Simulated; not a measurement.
# CdMgC2O6, HSE06: a self-consistent calculation at fixed positions

Program: an electronic-structure code (development build), plane waves with its own PAW datasets. The cell is strained, with displaced atoms. It was generated, and needn't be a real material.

## Input

Lengths are in Å, energies in eV and positions fractional. Keys for the starting density, mixing and convergence are left out.

```yaml
crystal:
  lattice:
    - [2.308355, 3.962456, 0.100714]
    - [-2.427993, 4.031529, 0.02117]
    - [0.126694, -2.58786, 5.333866]
  atoms:
    - { symbol: Cd, position: [0.040649, 0.998355, 0.02131] }
    - { symbol: Mg, position: [0.499792, 0.508813, 0.52473] }
    - { symbol: C, position: [0.229033, 0.281959, 0.700811] }
    - { symbol: C, position: [0.799327, 0.758526, 0.272809] }
    - { symbol: O, position: [0.78698, 0.746441, 0.81867] }
    - { symbol: O, position: [0.317997, 0.783148, 0.850079] }
    - { symbol: O, position: [0.785308, 0.272055, 0.838707] }
    - { symbol: O, position: [0.290396, 0.273894, 0.190903] }
    - { symbol: O, position: [0.693193, 0.231097, 0.172783] }
    - { symbol: O, position: [0.252024, 0.687925, 0.171124] }
kpoints:
  mp_grid: { grid: [3, 3, 2], shift: [0, 0, 0] }
magnetization:
  spin_polarized: false
scf:
  occupations: { method: fermi_dirac }
hamiltonian:
  pseudopotentials: { kind: paw }
  xc: hse06
basis:
  ecutwfc: 420
```

## Result

The hybrid ran on the mesh above. Its free energy and density were then corrected to a 5×5×4 mesh, by adding the change that a PBE run showed between the two meshes.

- Free energy: -14044.5777 eV per cell, -1404.4578 eV per atom (its zero depends on the PAW datasets)
- Valence electrons: 74
- k-points at the start of the run: 10
- Spin: not polarised

Electrons near each atom are the smooth valence density's integral over a sphere (radii in Å: Cd 1.40, Mg 1.40, C 1.06, O 0.95). The spheres may overlap, only waves up to 11 Å⁻¹ are summed, and the values aren't ionic charges.

| Atom | Electrons |
|---|---|
| Cd 1 | 22.57 |
| Mg 2 | 9.33 |
| C 3 | 2.78 |
| C 4 | 2.77 |
| O 5 | 5.57 |
| O 6 | 5.94 |
| O 7 | 5.72 |
| O 8 | 5.58 |
| O 9 | 5.68 |
| O 10 | 5.75 |

Long-wave Fourier components of the smooth valence density, as its integral over the cell times exp(-iG·r), in electrons:

| h k l | d, Å | Re | Im |
|---|---|---|---|
| 0 0 1 | 5.370 | 22.7 | -1.67 |
| 0 1 0 | 3.985 | 5.33 | 0.36 |
| 1 0 0 | 3.940 | 5.26 | -3.91 |
| 1 1 -1 | 3.850 | 4.82 | -1.27 |
| 0 1 -1 | 3.694 | 26.0 | 2.41 |
| 1 1 0 | 3.623 | 25.4 | -0.71 |
| 1 0 -1 | 3.535 | 25.1 | -2.69 |
| 1 0 1 | 2.909 | 12.7 | -3.36 |
| 0 1 1 | 2.863 | 14.6 | -1.02 |
| 1 1 -2 | 2.794 | 13.6 | -1.41 |
| 0 0 2 | 2.685 | 1.83 | -4.51 |
| 0 1 -2 | 2.557 | 13.2 | 0.68 |
| 1 1 1 | 2.546 | 16.4 | -3.62 |
| 1 0 -2 | 2.462 | 12.4 | -3.81 |

This state isn't known to be the ground state.
